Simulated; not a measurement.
# NiAl2N2, PBE: a self-consistent calculation at fixed positions

Program: an electronic-structure code (development build), plane waves with its own PAW datasets. The cell is a known structure type with other elements put in, at an estimated volume. It was generated, and needn't be a real material.

## Input

Lengths are in Å, energies in eV and positions fractional. Keys for the starting density, mixing and convergence are left out.

```yaml
crystal:
  lattice:
    - [0.0, 3.140026, 0.0]
    - [3.140026, 0.0, 0.0]
    - [1.570013, 1.570013, -5.545889]
  atoms:
    - { symbol: Ni, position: [0.0, 0.0, 0.0] }
    - { symbol: Al, position: [0.336, 0.336, 0.328] }
    - { symbol: Al, position: [0.664, 0.664, 0.672] }
    - { symbol: "N", position: [0.1455, 0.1455, 0.709] }
    - { symbol: "N", position: [0.8545, 0.8545, 0.291] }
kpoints:
  mp_grid: { grid: [6, 6, 3], shift: [0.5, 0.5, 0.0] }
magnetization:
  spin_polarized: false
scf:
  occupations: { method: fermi_dirac }
  lower_state_search: "off"
hamiltonian:
  pseudopotentials: { kind: paw }
  xc: pbe
basis:
  ecutwfc: 420
```

## Result

- Free energy: -7682.8767 eV per cell, -1536.5753 eV per atom (its zero depends on the PAW datasets)
- Energy extrapolated to zero smearing: -7682.8589 eV per cell
- Valence electrons: 34
- k-points at the start of the run: 33
- Spin: not polarised

Electrons near each atom are the smooth valence density's integral over a sphere (radii in Å: Ni 1.38, Al 1.40, N 1.02). The spheres may overlap, only waves up to 11 Å⁻¹ are summed, and the values aren't ionic charges.

| Atom | Electrons |
|---|---|
| Ni 1 | 19.41 |
| Al 2 | 2.25 |
| Al 3 | 2.25 |
| N 4 | 5.18 |
| N 5 | 5.18 |

Long-wave Fourier components of the smooth valence density, as its integral over the cell times exp(-iG·r), in electrons:

| h k l | d, Å | Re | Im |
|---|---|---|---|
| 0 0 1 | 5.546 | 12.5 | 0.00 |
| 0 1 0 | 3.021 | 17.4 | 0.00 |
| 0 1 1 | 3.021 | 17.4 | 0.00 |
| 1 0 0 | 3.021 | 17.4 | 0.00 |
| 1 0 1 | 3.021 | 17.4 | 0.00 |
| 0 0 2 | 2.773 | 7.40 | 0.00 |
| 0 1 -1 | 2.393 | 6.99 | 0.00 |
| 1 0 -1 | 2.393 | 6.99 | 0.00 |
| 0 1 2 | 2.393 | 7.00 | 0.00 |
| 1 0 2 | 2.393 | 7.00 | 0.00 |
| 1 1 1 | 2.220 | 16.1 | 0.00 |
| 1 -1 0 | 2.220 | 16.1 | 0.00 |
| 1 1 0 | 2.061 | 9.65 | 0.00 |
| 1 -1 1 | 2.061 | 9.65 | 0.00 |

This state isn't known to be the ground state.
